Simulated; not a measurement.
# LuSc, PBE: a self-consistent calculation at fixed positions

Program: an electronic-structure code (development build), plane waves with its own PAW datasets. The cell is a known structure type with other elements put in, then strained and with its atoms displaced. It was generated, and needn't be a real material.

## Input

Lengths are in Å, energies in eV and positions fractional. Keys for the starting density, mixing and convergence are left out.

```yaml
crystal:
  lattice:
    - [3.781401, -0.088176, -0.084728]
    - [-0.088176, 3.643168, -0.072909]
    - [-0.084728, -0.072909, 3.714485]
  atoms:
    - { symbol: Lu, position: [0.077349, 0.987486, 0.012835] }
    - { symbol: Sc, position: [0.455986, 0.544335, 0.486071] }
kpoints:
  mp_grid: { grid: [5, 5, 5], shift: [0.5, 0.0, 0.0] }
magnetization:
  spin_polarized: false
scf:
  occupations: { method: fermi_dirac }
  lower_state_search: "off"
hamiltonian:
  pseudopotentials: { kind: paw }
  xc: pbe
basis:
  ecutwfc: 420
```

## Result

- Free energy: -16867.5066 eV per cell, -8433.7533 eV per atom (its zero depends on the PAW datasets)
- Energy extrapolated to zero smearing: -16867.4495 eV per cell
- Valence electrons: 36
- k-points at the start of the run: 63
- Spin: not polarised

Electrons near each atom are the smooth valence density's integral over a sphere (radii in Å: Lu 1.40, Sc 1.40). The spheres may overlap, only waves up to 11 Å⁻¹ are summed, and the values aren't ionic charges.

| Atom | Electrons |
|---|---|
| Lu 1 | 22.97 |
| Sc 2 | 9.58 |

Long-wave Fourier components of the smooth valence density, as its integral over the cell times exp(-iG·r), in electrons:

| h k l | d, Å | Re | Im |
|---|---|---|---|
| 1 0 0 | 3.775 | 9.84 | -11.1 |
| 0 0 1 | 3.709 | 11.7 | -2.19 |
| 0 1 0 | 3.638 | 11.9 | 3.50 |
| 1 0 -1 | 2.710 | 20.4 | -5.27 |
| 1 -1 0 | 2.686 | 18.3 | -5.56 |
| 0 1 -1 | 2.652 | 20.9 | 0.52 |
| 1 0 1 | 2.586 | 18.3 | -6.42 |
| 1 1 0 | 2.558 | 19.6 | -6.14 |
| 0 1 1 | 2.545 | 20.7 | -1.05 |
| 1 -1 -1 | 2.178 | 8.02 | -8.33 |
| 1 -1 1 | 2.173 | 7.25 | -10.8 |
| 1 1 -1 | 2.168 | 8.36 | -3.94 |
| 1 1 1 | 2.049 | 7.17 | -6.37 |
| 2 0 0 | 1.887 | 10.0 | -7.79 |

This state isn't known to be the ground state.
